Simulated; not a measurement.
# F8Ga2Na2, r2SCAN: a self-consistent calculation at fixed positions

Program: an electronic-structure code (development build), plane waves with its own PAW datasets. The cell is a slab in vacuum. It was generated, and needn't be a real material.

## Input

Lengths are in Å, energies in eV and positions fractional. Keys for the starting density, mixing and convergence are left out.

```yaml
crystal:
  lattice:
    - [5.524346, 0.0, 0.0]
    - [-0.063071, 5.482497, 0.0]
    - [0.0, 0.0, 21.19859968]
  atoms:
    - { symbol: F, position: [0.001078, 0.4796, 0.46238312] }
    - { symbol: F, position: [0.48811, 0.631054, 0.46327762] }
    - { symbol: F, position: [0.640498, 0.128559, 0.46619344] }
    - { symbol: F, position: [0.153489, 0.985275, 0.46318359] }
    - { symbol: F, position: [0.166894, 0.966348, 0.59498748] }
    - { symbol: F, position: [0.664763, 0.123902, 0.59903012] }
    - { symbol: F, position: [0.513923, 0.627084, 0.59653231] }
    - { symbol: F, position: [0.00714, 0.472744, 0.59332332] }
    - { symbol: Ga, position: [0.838713, 0.303729, 0.52917838] }
    - { symbol: Ga, position: [0.336013, 0.800911, 0.52786745] }
    - { symbol: Na, position: [0.313978, 0.303718, 0.40187782] }
    - { symbol: Na, position: [0.818075, 0.804889, 0.40096988] }
kpoints:
  mp_grid: { grid: [3, 4, 1], shift: [0.0, 0.0, 0.0] }
magnetization:
  spin_polarized: false
scf:
  occupations: { method: fermi_dirac, width: 0.0233 }
  lower_state_search: "off"
hamiltonian:
  pseudopotentials: { kind: paw }
  xc: r2scan
efield:
  axis: 3
  dipole_correction: true
basis:
  ecutwfc: 500
```

## Result

- Free energy: -17038.1743 eV per cell, -1419.8479 eV per atom (its zero depends on the PAW datasets)
- Energy extrapolated to zero smearing: -17038.1640 eV per cell
- Valence electrons: 100
- k-points at the start of the run: 7
- Spin: not polarised

Electrons near each atom are the smooth valence density's integral over a sphere (radii in Å: F 0.96, Ga 1.40, Na 1.40). The spheres may overlap, only waves up to 11 Å⁻¹ are summed, and the values aren't ionic charges.

| Atom | Electrons |
|---|---|
| F 1 | 6.73 |
| F 2 | 6.74 |
| F 3 | 6.71 |
| F 4 | 6.72 |
| F 5 | 6.60 |
| F 6 | 6.57 |
| F 7 | 6.58 |
| F 8 | 6.63 |
| Ga 9 | 12.16 |
| Ga 10 | 12.19 |
| Na 11 | 8.21 |
| Na 12 | 8.17 |

Long-wave Fourier components of the smooth valence density, as its integral over the cell times exp(-iG·r), in electrons:

| h k l | d, Å | Re | Im |
|---|---|---|---|
| 0 0 1 | 21.199 | -89.9 | 4.15 |
| 0 0 2 | 10.599 | 63.4 | -6.40 |
| 0 0 3 | 7.066 | -30.1 | 5.30 |
| 1 0 0 | 5.524 | -0.10 | -0.85 |
| 0 1 0 | 5.482 | 0.03 | 0.23 |
| 1 0 1 | 5.346 | -0.58 | 0.66 |
| 1 0 -1 | 5.346 | 0.67 | 1.22 |
| 0 1 1 | 5.308 | 0.03 | -0.06 |
| 0 1 -1 | 5.308 | 0.07 | -0.30 |
| 0 0 4 | 5.300 | 0.82 | -0.97 |
| 1 0 2 | 4.899 | 1.10 | -0.86 |
| 1 0 -2 | 4.899 | -0.96 | -1.41 |
| 0 1 2 | 4.870 | -0.13 | -0.06 |
| 0 1 -2 | 4.870 | -0.28 | 0.16 |

This state isn't known to be the ground state.
